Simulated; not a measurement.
# CdHgO2, PBE +U: a self-consistent calculation at fixed positions

Program: an electronic-structure code (development build), plane waves with its own PAW datasets. The cell is strained, with displaced atoms. It was generated, and needn't be a real material.

## Input

Lengths are in Å, energies in eV and positions fractional. Keys for the starting density, mixing and convergence are left out.

```yaml
crystal:
  lattice:
    - [2.915974, 1.686979, -0.032129]
    - [2.981071, -1.798862, -0.015424]
    - [0.175512, 0.025993, -5.833985]
  atoms:
    - { symbol: Cd, position: [0.030012, 0.019955, 0.008264] }
    - { symbol: Hg, position: [0.439418, 0.573153, 0.477801] }
    - { symbol: O, position: [0.278208, 0.382645, 0.239774] }
    - { symbol: O, position: [0.679282, 0.64343, 0.814648] }
kpoints:
  mp_grid: { grid: [6, 6, 3], shift: [0.0, 0.0, 0.0] }
magnetization:
  spin_polarized: false
scf:
  occupations: { method: fermi_dirac }
  lower_state_search: "off"
hamiltonian:
  pseudopotentials: { kind: paw }
  xc: pbe
  hubbard:
    projectors: all-electron-ortho-atomic
    sites:
      - { species: Hg, l: d, u_eff: 2.48 }
      - { species: O, l: p, u_eff: 3.94 }
basis:
  ecutwfc: 420
```

## Result

- Free energy: -23196.5229 eV per cell, -5799.1307 eV per atom (its zero depends on the PAW datasets)
- Energy extrapolated to zero smearing: -23196.5229 eV per cell
- Valence electrons: 52
- k-points at the start of the run: 56
- Spin: not polarised

Electrons near each atom are the smooth valence density's integral over a sphere (radii in Å: Cd 1.40, Hg 1.40, O 0.95). The spheres may overlap, only waves up to 11 Å⁻¹ are summed, and the values aren't ionic charges.

| Atom | Electrons |
|---|---|
| Cd 1 | 18.67 |
| Hg 2 | 19.02 |
| O 3 | 5.83 |
| O 4 | 5.61 |

Eigenvalues of the Hubbard occupation matrices (for one spin):

- Hg 2 5d: 0.90 1.00 1.00 1.00 1.00
- O 3 2p: 0.79 0.93 0.94
- O 4 2p: 0.81 0.91 0.93

Long-wave Fourier components of the smooth valence density, as its integral over the cell times exp(-iG·r), in electrons:

| h k l | d, Å | Re | Im |
|---|---|---|---|
| 0 0 1 | 5.832 | 3.10 | -3.71 |
| 0 1 0 | 3.050 | -4.03 | 4.40 |
| 1 0 0 | 2.950 | -1.01 | -7.40 |
| 1 1 0 | 2.945 | 20.5 | -5.29 |
| 0 0 2 | 2.916 | 17.3 | 4.64 |
| 0 1 1 | 2.715 | 16.1 | -3.99 |
| 0 1 -1 | 2.690 | 26.3 | -6.85 |
| 1 1 1 | 2.670 | 6.40 | -5.81 |
| 1 0 1 | 2.662 | 13.4 | 2.92 |
| 1 0 -1 | 2.603 | 29.2 | 3.02 |
| 1 1 -1 | 2.589 | -6.41 | -2.48 |
| 0 1 2 | 2.119 | 2.92 | -1.41 |
| 1 1 2 | 2.113 | 22.9 | -3.93 |
| 1 0 2 | 2.103 | 1.72 | -7.86 |

This state isn't known to be the ground state.
